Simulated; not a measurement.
# La2, a composed functional: a self-consistent calculation at fixed positions

Program: an electronic-structure code (development build), plane waves with its own PAW datasets. The cell is a known structure type with other elements put in, then strained and with its atoms displaced. It was generated, and needn't be a real material.

## Input

Lengths are in Å, energies in eV and positions fractional. Keys for the starting density, mixing and convergence are left out.

```yaml
crystal:
  lattice:
    - [1.967969, 3.287572, -0.047646]
    - [-1.94776, 3.275905, -0.02745]
    - [-0.03203, -0.068762, 6.383041]
  atoms:
    - { symbol: La, position: [0.335459, 0.309228, 0.239833] }
    - { symbol: La, position: [0.675816, 0.678541, 0.743774] }
kpoints:
  mp_grid: { grid: [5, 5, 3], shift: [0.0, 0.0, 0.0] }
magnetization:
  spin_polarized: false
scf:
  occupations: { method: gaussian, width: 0.0241 }
  lower_state_search: "off"
hamiltonian:
  pseudopotentials: { kind: paw }
  xc: { exchange: { slater: 0.28, rpw86: 0.72 }, correlation: pbesol }
basis:
  ecutwfc: 420
```

## Result

- Free energy: -12469.8177 eV per cell, -6234.9088 eV per atom (its zero depends on the PAW datasets)
- Energy extrapolated to zero smearing: -12469.8167 eV per cell
- Valence electrons: 22
- k-points at the start of the run: 38
- Spin: not polarised

Electrons near each atom are the smooth valence density's integral over a sphere (radii in Å: La 1.40). The spheres may overlap, only waves up to 11 Å⁻¹ are summed, and the values aren't ionic charges.

| Atom | Electrons |
|---|---|
| La 1 | 8.20 |
| La 2 | 8.20 |

Long-wave Fourier components of the smooth valence density, as its integral over the cell times exp(-iG·r), in electrons:

| h k l | d, Å | Re | Im |
|---|---|---|---|
| 0 0 1 | 6.382 | 0.21 | 0.01 |
| 1 0 0 | 3.371 | -4.53 | 0.16 |
| 0 1 0 | 3.354 | -3.73 | -0.14 |
| 1 1 0 | 3.281 | -5.54 | -0.02 |
| 0 0 2 | 3.191 | -8.60 | -0.89 |
| 1 0 -1 | 3.006 | 6.84 | -0.60 |
| 0 1 -1 | 2.972 | 7.05 | -0.09 |
| 0 1 1 | 2.966 | -7.07 | -0.64 |
| 1 0 1 | 2.956 | -6.77 | -0.11 |
| 1 1 -1 | 2.945 | -6.08 | 0.29 |
| 1 1 1 | 2.892 | 5.78 | 0.32 |
| 1 0 -2 | 2.341 | 2.41 | -0.34 |
| 0 1 -2 | 2.315 | 1.97 | -0.13 |
| 1 1 -2 | 2.313 | 2.78 | -0.28 |

This state isn't known to be the ground state.
